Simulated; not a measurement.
# Ba2MgWC6, PBE: a self-consistent calculation at fixed positions

Program: an electronic-structure code (development build), plane waves with its own PAW datasets. The cell is a known structure type with other elements put in, at an estimated volume. It was generated, and needn't be a real material.

## Input

Lengths are in Å, energies in eV and positions fractional. Keys for the starting density, mixing and convergence are left out.

```yaml
crystal:
  lattice:
    - [0.0, 3.96217839, 3.96217839]
    - [3.96217839, 0.0, 3.96217839]
    - [3.96217839, 3.96217839, 0.0]
  atoms:
    - { symbol: Ba, position: [0.25, 0.25, 0.25] }
    - { symbol: Ba, position: [0.75, 0.75, 0.75] }
    - { symbol: Mg, position: [0.0, 0.0, 0.0] }
    - { symbol: W, position: [0.5, 0.5, 0.5] }
    - { symbol: C, position: [0.73797, 0.26203, 0.26203] }
    - { symbol: C, position: [0.26203, 0.73797, 0.26203] }
    - { symbol: C, position: [0.26203, 0.73797, 0.73797] }
    - { symbol: C, position: [0.73797, 0.26203, 0.73797] }
    - { symbol: C, position: [0.26203, 0.26203, 0.73797] }
    - { symbol: C, position: [0.73797, 0.73797, 0.26203] }
kpoints:
  mp_grid: { grid: [4, 4, 4], shift: [0.0, 0.0, 0.0] }
magnetization:
  spin_polarized: true
  magnetic_field: 10.78
scf:
  occupations: { method: cold, width: 0.0106 }
hamiltonian:
  pseudopotentials: { kind: paw }
  xc: pbe
basis:
  ecutwfc: 420
```

## Result

- Free energy: -25695.1227 eV per cell, -2569.5123 eV per atom (its zero depends on the PAW datasets)
- Energy extrapolated to zero smearing: -25695.1226 eV per cell
- Valence electrons: 68
- k-points at the start of the run: 8
- Spin: collinear
- Total spin moment of the cell: about 0.6 μB

Electrons near each atom are the smooth valence density's integral over a sphere (radii in Å: Ba 1.40, Mg 1.40, W 1.40, C 1.06). The spheres may overlap, only waves up to 11 Å⁻¹ are summed, and the values aren't ionic charges. The spin moments are the program's own, from other spheres that don't overlap.

| Atom | Electrons | Spin moment, μB |
|---|---|---|
| Ba 1 | 7.61 | 0.02 |
| Ba 2 | 7.61 | 0.02 |
| Mg 3 | 10.22 | 0.00 |
| W 4 | 14.51 | -0.01 |
| C 5 | 3.74 | 0.06 |
| C 6 | 3.74 | 0.06 |
| C 7 | 3.74 | 0.06 |
| C 8 | 3.74 | 0.06 |
| C 9 | 3.74 | 0.06 |
| C 10 | 3.74 | 0.06 |

Long-wave Fourier components of the smooth valence density, as its integral over the cell times exp(-iG·r), in electrons:

| h k l | d, Å | Re | Im |
|---|---|---|---|
| 0 1 0 | 4.575 | -3.36 | 0.00 |
| 1 0 0 | 4.575 | -3.36 | 0.00 |
| 0 0 1 | 4.575 | -3.36 | 0.00 |
| 1 1 1 | 4.575 | -3.36 | 0.00 |
| 1 1 0 | 3.962 | 12.9 | 0.00 |
| 0 1 1 | 3.962 | 12.9 | 0.00 |
| 1 0 1 | 3.962 | 12.9 | 0.00 |
| 1 -1 0 | 2.802 | 15.6 | 0.00 |
| 0 1 -1 | 2.802 | 15.6 | 0.00 |
| 1 0 -1 | 2.802 | 15.6 | 0.00 |
| 1 2 1 | 2.802 | 15.6 | 0.00 |
| 2 1 1 | 2.802 | 15.6 | 0.00 |
| 1 1 2 | 2.802 | 15.6 | 0.00 |
| 0 2 1 | 2.389 | 1.22 | 0.00 |

This state isn't known to be the ground state.
